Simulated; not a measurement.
# Tm2Hg2, PBE: a self-consistent calculation at fixed positions

Program: an electronic-structure code (development build), plane waves with its own PAW datasets. The cell is strained, with displaced atoms. It was generated, and needn't be a real material.

## Input

Lengths are in Å, energies in eV and positions fractional. Keys for the starting density, mixing and convergence are left out.

```yaml
crystal:
  lattice:
    - [7.32951, 0.001985, 0.006536]
    - [0.000993, 3.664915, 0.005637]
    - [0.003268, 0.005637, 3.657619]
  atoms:
    - { symbol: Tm, position: [0.265298, 0.514335, 0.471724] }
    - { symbol: Tm, position: [0.745657, 0.472459, 0.513116] }
    - { symbol: Hg, position: [0.995568, 0.031951, 0.981216] }
    - { symbol: Hg, position: [0.483872, 0.942526, 0.003386] }
kpoints:
  mp_grid: { grid: [3, 5, 5], shift: [0.5, 0.5, 0.0] }
magnetization:
  spin_polarized: false
scf:
  occupations: { method: fermi_dirac }
  lower_state_search: "off"
hamiltonian:
  pseudopotentials: { kind: paw }
  xc: pbe
basis:
  ecutwfc: 420
```

## Result

- Free energy: -53451.7500 eV per cell, -13362.9375 eV per atom (its zero depends on the PAW datasets)
- Energy extrapolated to zero smearing: -53451.3842 eV per cell
- Valence electrons: 86
- k-points at the start of the run: 38
- Spin: not polarised

Electrons near each atom are the smooth valence density's integral over a sphere (radii in Å: Tm 1.40, Hg 1.40). The spheres may overlap, only waves up to 11 Å⁻¹ are summed, and the values aren't ionic charges.

| Atom | Electrons |
|---|---|
| Tm 1 | 20.94 |
| Tm 2 | 20.90 |
| Hg 3 | 18.66 |
| Hg 4 | 18.73 |

Long-wave Fourier components of the smooth valence density, as the integral over the cell of the density times exp(-iG·r), in electrons:

| h k l | d, Å | Re | Im |
|---|---|---|---|
| 1 0 0 | 7.330 | -2.53 | -1.26 |
| 0 1 0 | 3.665 | -6.91 | 0.79 |
| 2 0 0 | 3.665 | -5.98 | 6.13 |
| 0 0 1 | 3.658 | -5.78 | -0.26 |
| 1 1 0 | 3.279 | 7.60 | -8.27 |
| 1 -1 0 | 3.277 | -2.19 | 6.69 |
| 1 0 1 | 3.275 | -2.36 | 0.86 |
| 1 0 -1 | 3.270 | 6.34 | -3.37 |
| 0 1 1 | 2.593 | 49.7 | 5.28 |
| 2 1 0 | 2.592 | 47.8 | 3.48 |
| 2 0 1 | 2.591 | 50.1 | 3.22 |
| 2 -1 0 | 2.591 | 49.8 | -2.12 |
| 2 0 -1 | 2.587 | 49.0 | -1.50 |
| 0 1 -1 | 2.585 | 48.1 | 0.48 |

This state isn't known to be the ground state. Spin polarisation was switched off, and a magnetic state may lie much lower.
